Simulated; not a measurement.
# S4Al2Cu2, r2SCAN: a self-consistent calculation at fixed positions

Program: an electronic-structure code (development build), plane waves with its own PAW datasets. The cell matches entry 1542201 of the Crystallography Open Database, at 1.041 times its volume per atom.

## Input

Lengths are in Å, energies in eV and positions fractional. Keys for the starting density, mixing and convergence are left out.

```yaml
crystal:
  lattice:
    - [-2.69170742, 2.69170742, 5.28004355]
    - [2.69170742, -2.69170742, 5.28004355]
    - [2.69170742, 2.69170742, -5.28004355]
  atoms:
    - { symbol: S, position: [0.375, 0.395, 0.52] }
    - { symbol: S, position: [0.605, 0.125, 0.98] }
    - { symbol: S, position: [0.875, 0.855, 0.48] }
    - { symbol: S, position: [0.145, 0.625, 0.02] }
    - { symbol: Al, position: [0.5, 0.5, 0.0] }
    - { symbol: Al, position: [0.25, 0.75, 0.5] }
    - { symbol: Cu, position: [0.0, 0.0, 0.0] }
    - { symbol: Cu, position: [0.75, 0.25, 0.5] }
kpoints:
  mp_grid: { grid: [4, 4, 5], shift: [0.5, 0.5, 0.5] }
magnetization:
  spin_polarized: true
scf:
  occupations: { method: gaussian, width: 0.0739 }
hamiltonian:
  pseudopotentials: { kind: paw }
  xc: r2scan
basis:
  ecutwfc: 500
```

## Result

- Free energy: -17974.1922 eV per cell, -2246.7740 eV per atom (its zero depends on the PAW datasets)
- Energy extrapolated to zero smearing: -17974.1922 eV per cell
- Valence electrons: 68
- k-points at the start of the run: 26
- Spin: collinear, with every site's spin moment under 0.01 μB

Electrons near each atom are the smooth valence density's integral over a sphere (radii in Å: S 1.32, Al 1.40, Cu 1.40). The spheres may overlap, only waves up to 11 Å⁻¹ are summed, and the values aren't ionic charges.

| Atom | Electrons |
|---|---|
| S 1 | 5.55 |
| S 2 | 5.55 |
| S 3 | 5.55 |
| S 4 | 5.55 |
| Al 5 | 2.50 |
| Al 6 | 2.50 |
| Cu 7 | 18.57 |
| Cu 8 | 18.57 |

Long-wave Fourier components of the smooth valence density, as its integral over the cell times exp(-iG·r), in electrons:

| h k l | d, Å | Re | Im |
|---|---|---|---|
| 0 1 0 | 4.796 | 14.7 | -14.7 |
| 0 1 -1 | 4.796 | 14.7 | 14.7 |
| 1 0 0 | 4.796 | 14.7 | 14.7 |
| 1 0 -1 | 4.796 | 14.7 | -14.7 |
| 2 0 -1 | 3.088 | 30.5 | -11.1 |
| 0 2 -1 | 3.088 | 30.5 | -11.1 |
| 1 1 0 | 3.088 | 30.5 | 11.1 |
| 1 1 -2 | 3.088 | 30.5 | 11.1 |
| 1 2 -2 | 2.946 | 14.6 | -14.6 |
| 1 2 -1 | 2.946 | 14.6 | 14.6 |
| 2 1 -2 | 2.946 | 14.6 | 14.6 |
| 2 1 -1 | 2.946 | 14.6 | -14.6 |
| 1 -1 1 | 2.692 | 19.9 | 0.00 |
| 1 -1 -1 | 2.692 | 19.9 | 0.00 |

This state isn't known to be the ground state.
